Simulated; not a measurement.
# B2Se2Ga2, PBE: a self-consistent calculation at fixed positions

Program: an electronic-structure code (development build), plane waves with its own PAW datasets. The cell is a known structure type with other elements put in, at an estimated volume. It was generated, and needn't be a real material.

## Input

Lengths are in Å, energies in eV and positions fractional. Keys for the starting density, mixing and convergence are left out.

```yaml
crystal:
  lattice:
    - [3.706483, 0.0, 0.0]
    - [0.0, 3.706483, 0.0]
    - [0.0, 0.0, 6.627066]
  atoms:
    - { symbol: B, position: [0.25, 0.25, 0.18833] }
    - { symbol: B, position: [0.75, 0.75, 0.81167] }
    - { symbol: Se, position: [0.25, 0.25, 0.63272] }
    - { symbol: Se, position: [0.75, 0.75, 0.36728] }
    - { symbol: Ga, position: [0.75, 0.25, 0.0] }
    - { symbol: Ga, position: [0.25, 0.75, 0.0] }
kpoints:
  mp_grid: { grid: [5, 5, 3], shift: [0.5, 0.5, 0.5] }
magnetization:
  spin_polarized: false
scf:
  occupations: { method: fermi_dirac }
  lower_state_search: "off"
hamiltonian:
  pseudopotentials: { kind: paw }
  xc: pbe
basis:
  ecutwfc: 420
```

## Result

- Free energy: -18809.8157 eV per cell, -3134.9693 eV per atom (its zero depends on the PAW datasets)
- Energy extrapolated to zero smearing: -18809.7745 eV per cell
- Valence electrons: 64
- k-points at the start of the run: 12
- Spin: not polarised

Electrons near each atom are the smooth valence density's integral over a sphere (radii in Å: B 1.15, Se 1.40, Ga 1.40). The spheres may overlap, only waves up to 11 Å⁻¹ are summed, and the values aren't ionic charges.

| Atom | Electrons |
|---|---|
| B 1 | 2.56 |
| B 2 | 2.56 |
| Se 3 | 14.74 |
| Se 4 | 14.74 |
| Ga 5 | 12.54 |
| Ga 6 | 12.54 |

Long-wave Fourier components of the smooth valence density, as its integral over the cell times exp(-iG·r), in electrons:

| h k l | d, Å | Re | Im |
|---|---|---|---|
| 0 0 1 | 6.627 | 5.99 | 0.00 |
| 0 0 2 | 3.313 | 14.7 | 0.00 |
| 0 1 1 | 3.235 | 14.1 | 0.00 |
| 0 1 -1 | 3.235 | -14.1 | 0.00 |
| 1 0 1 | 3.235 | 14.1 | 0.00 |
| 1 0 -1 | 3.235 | -14.1 | 0.00 |
| 1 1 0 | 2.621 | -4.89 | 0.00 |
| 1 -1 0 | 2.621 | 4.89 | 0.00 |
| 0 1 2 | 2.470 | -20.1 | 0.00 |
| 0 1 -2 | 2.470 | 20.1 | 0.00 |
| 1 0 2 | 2.470 | -20.1 | 0.00 |
| 1 0 -2 | 2.470 | 20.1 | 0.00 |
| 1 1 1 | 2.437 | 27.7 | 0.00 |
| 1 1 -1 | 2.437 | 27.7 | 0.00 |

This state isn't known to be the ground state.
